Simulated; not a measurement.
# Th2Te2, PBE: a self-consistent calculation at fixed positions

Program: an electronic-structure code (development build), plane waves with its own PAW datasets. The cell is a crystal's, with a point defect. It was generated, and needn't be a real material.

## Input

Lengths are in Å, energies in eV and positions fractional. Keys for the starting density, mixing and convergence are left out.

```yaml
crystal:
  lattice:
    - [3.906887, -0.08308, -3.897938]
    - [-0.022115, 3.914884, 0.060965]
    - [3.938723, 0.03885, 3.929775]
  atoms:
    - { symbol: Th, position: [0.996145, 0.000748, 0.978807] }
    - { symbol: Te, position: [0.500579, 0.98219, 0.501832] }
    - { symbol: Th, position: [0.009374, 0.532755, 0.492666] }
    - { symbol: Te, position: [0.509984, 0.499743, 0.007257] }
kpoints:
  mp_grid: { grid: [3, 5, 3], shift: [0.5, 0.0, 0.0] }
magnetization:
  spin_polarized: false
scf:
  occupations: { method: fermi_dirac, width: 0.0106 }
  lower_state_search: "off"
hamiltonian:
  pseudopotentials: { kind: paw }
  xc: pbe
basis:
  ecutwfc: 420
```

## Result

- Free energy: -40428.9748 eV per cell, -10107.2437 eV per atom (its zero depends on the PAW datasets)
- Energy extrapolated to zero smearing: -40428.9736 eV per cell
- Valence electrons: 56
- k-points at the start of the run: 23
- Spin: not polarised

Electrons near each atom are the smooth valence density's integral over a sphere (radii in Å: Th 1.40, Te 1.40). The spheres may overlap, only waves up to 11 Å⁻¹ are summed, and the values aren't ionic charges.

| Atom | Electrons |
|---|---|
| Th 1 | 8.61 |
| Te 2 | 14.10 |
| Th 3 | 8.61 |
| Te 4 | 14.09 |

Long-wave Fourier components of the smooth valence density, as its integral over the cell times exp(-iG·r), in electrons:

| h k l | d, Å | Re | Im |
|---|---|---|---|
| 0 0 1 | 5.563 | -0.08 | 0.28 |
| 1 0 0 | 5.517 | -10.1 | 0.60 |
| 1 0 1 | 3.922 | -0.01 | 2.11 |
| 0 1 0 | 3.913 | 0.06 | 2.48 |
| 1 0 -1 | 3.912 | 0.00 | 0.28 |
| 1 -1 0 | 3.238 | 0.09 | -0.03 |
| 0 1 1 | 3.222 | -11.4 | -0.73 |
| 0 1 -1 | 3.180 | -11.5 | -3.30 |
| 1 1 0 | 3.147 | 0.19 | -0.45 |
| 1 -1 -1 | 2.811 | 24.1 | -1.09 |
| 1 -1 1 | 2.786 | 23.6 | -0.94 |
| 0 0 2 | 2.782 | 23.6 | 0.10 |
| 2 0 0 | 2.759 | 23.9 | -1.38 |
| 1 1 1 | 2.755 | 23.2 | -0.28 |

This state isn't known to be the ground state.
